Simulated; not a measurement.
# I2Sb2S4Mn2, r2SCAN: a self-consistent calculation at fixed positions

Program: an electronic-structure code (development build), plane waves with its own PAW datasets. The cell is disordered. It was generated, and needn't be a real material.

## Input

Lengths are in Å, energies in eV and positions fractional. Keys for the starting density, mixing and convergence are left out.

```yaml
crystal:
  lattice:
    - [6.048138, -2.155083, 0.055113]
    - [-0.027565, 6.487468, -0.934339]
    - [-0.539166, 0.269719, 7.07864]
  atoms:
    - { symbol: I, position: [0.674052, 0.13425, 0.162863] }
    - { symbol: I, position: [0.325573, 0.673226, 0.341501] }
    - { symbol: Sb, position: [0.172403, 0.162612, 0.094879] }
    - { symbol: Sb, position: [0.94589, 0.501251, 0.620698] }
    - { symbol: S, position: [0.897856, 0.730711, 0.204239] }
    - { symbol: S, position: [0.283574, 0.774269, 0.941819] }
    - { symbol: S, position: [0.462178, 0.31032, 0.468394] }
    - { symbol: S, position: [0.017546, 0.085366, 0.483565] }
    - { symbol: Mn, position: [0.550672, 0.482143, 0.882035] }
    - { symbol: Mn, position: [0.622565, 0.023254, 0.701768] }
kpoints:
  mp_grid: { grid: [3, 3, 3], shift: [0.0, 0.0, 0.0] }
magnetization:
  spin_polarized: false
scf:
  occupations: { method: fermi_dirac, width: 0.0128 }
  lower_state_search: "off"
hamiltonian:
  pseudopotentials: { kind: paw }
  xc: r2scan
basis:
  ecutwfc: 500
```

## Result

- Free energy: -39471.9369 eV per cell, -3947.1937 eV per atom (its zero depends on the PAW datasets)
- Energy extrapolated to zero smearing: -39471.9345 eV per cell
- Valence electrons: 118
- k-points at the start of the run: 14
- Spin: not polarised

Electrons near each atom are the smooth valence density's integral over a sphere (radii in Å: I 1.40, Sb 1.40, S 1.32, Mn 1.40). The spheres may overlap, only waves up to 11 Å⁻¹ are summed, and the values aren't ionic charges.

| Atom | Electrons |
|---|---|
| I 1 | 14.99 |
| I 2 | 14.99 |
| Sb 3 | 12.71 |
| Sb 4 | 12.73 |
| S 5 | 4.99 |
| S 6 | 5.07 |
| S 7 | 5.04 |
| S 8 | 4.99 |
| Mn 9 | 13.68 |
| Mn 10 | 13.67 |

Long-wave Fourier components of the smooth valence density, as its integral over the cell times exp(-iG·r), in electrons:

| h k l | d, Å | Re | Im |
|---|---|---|---|
| 0 0 1 | 7.016 | 3.11 | -6.23 |
| 0 1 0 | 6.111 | -0.70 | -9.46 |
| 1 0 0 | 6.002 | -14.8 | 3.01 |
| 1 -1 0 | 5.303 | -15.3 | 6.54 |
| 0 1 -1 | 4.960 | 6.87 | 0.65 |
| 1 0 -1 | 4.853 | 6.03 | 5.02 |
| 0 1 1 | 4.322 | 6.60 | -18.2 |
| 1 0 1 | 4.315 | -24.2 | -4.92 |
| 1 -1 1 | 4.262 | 22.9 | -9.77 |
| 1 -1 -1 | 4.200 | 9.69 | -4.16 |
| 1 1 0 | 3.688 | 9.59 | 8.31 |
| 0 0 2 | 3.508 | -7.95 | -11.6 |
| 1 1 -1 | 3.497 | 5.06 | 7.59 |
| 0 1 -2 | 3.242 | 14.2 | 16.3 |

This state isn't known to be the ground state.
